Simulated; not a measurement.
# SrTiB2O6, a composed functional: a self-consistent calculation at fixed positions

Program: an electronic-structure code (development build), plane waves with its own PAW datasets. The cell is disordered. It was generated, and needn't be a real material.

## Input

Lengths are in Å, energies in eV and positions fractional. Keys for the starting density, mixing and convergence are left out.

```yaml
crystal:
  lattice:
    - [4.373662, 0.191692, -0.003946]
    - [0.02285, 5.41351, 0.441692]
    - [0.320984, -0.192293, 5.174555]
  atoms:
    - { symbol: Sr, position: [0.964233, 0.056283, 0.833125] }
    - { symbol: Ti, position: [0.847798, 0.566791, 0.481852] }
    - { symbol: B, position: [0.659748, 0.570829, 0.019814] }
    - { symbol: B, position: [0.552256, 0.888166, 0.209367] }
    - { symbol: O, position: [0.40792, 0.29119, 0.033085] }
    - { symbol: O, position: [0.824465, 0.121852, 0.336145] }
    - { symbol: O, position: [0.335477, 0.699772, 0.63795] }
    - { symbol: O, position: [0.485536, 0.043186, 0.534902] }
    - { symbol: O, position: [0.156303, 0.915067, 0.363786] }
    - { symbol: O, position: [0.221555, 0.240891, 0.355272] }
kpoints:
  mp_grid: { grid: [4, 4, 4], shift: [0.0, 0.0, 0.5] }
magnetization:
  spin_polarized: false
scf:
  occupations: { method: gaussian, width: 0.1581 }
  lower_state_search: "off"
hamiltonian:
  pseudopotentials: { kind: paw }
  xc:
    exchange: { pbe: { weight: 1.0, kappa: 0.474, mu: 0.2239 } }
    correlation: lyp
total_charge: 1
basis:
  ecutwfc: 420
```

## Result

- Free energy: -9729.1554 eV per cell, -972.9155 eV per atom (its zero depends on the PAW datasets)
- Energy extrapolated to zero smearing: -9729.1072 eV per cell
- Valence electrons: 63
- k-points at the start of the run: 32
- Spin: not polarised

Electrons near each atom are the smooth valence density's integral over a sphere (radii in Å: Sr 1.40, Ti 1.40, B 1.15, O 0.95). The spheres may overlap, only waves up to 11 Å⁻¹ are summed, and the values aren't ionic charges.

| Atom | Electrons |
|---|---|
| Sr 1 | 8.01 |
| Ti 2 | 10.34 |
| B 3 | 2.20 |
| B 4 | 2.36 |
| O 5 | 5.35 |
| O 6 | 5.43 |
| O 7 | 5.36 |
| O 8 | 5.40 |
| O 9 | 5.46 |
| O 10 | 5.35 |

Long-wave Fourier components of the smooth valence density, as its integral over the cell times exp(-iG·r), in electrons:

| h k l | d, Å | Re | Im |
|---|---|---|---|
| 0 1 0 | 5.421 | 8.56 | -4.05 |
| 0 0 1 | 5.174 | -16.2 | -5.75 |
| 1 0 0 | 4.366 | 2.72 | -1.41 |
| 0 1 1 | 3.823 | -6.21 | -8.40 |
| 0 1 -1 | 3.667 | 5.33 | -5.00 |
| 1 1 0 | 3.478 | -0.07 | -4.00 |
| 1 0 1 | 3.435 | -3.88 | -1.72 |
| 1 -1 0 | 3.327 | 2.88 | -5.10 |
| 1 0 -1 | 3.246 | -4.13 | 0.65 |
| 1 1 1 | 2.988 | 5.95 | 12.1 |
| 1 -1 1 | 2.822 | 6.37 | 2.15 |
| 1 1 -1 | 2.794 | 5.70 | 2.07 |
| 1 -1 -1 | 2.776 | 14.1 | 6.71 |
| 0 2 0 | 2.710 | 3.01 | -10.9 |

This state isn't known to be the ground state.
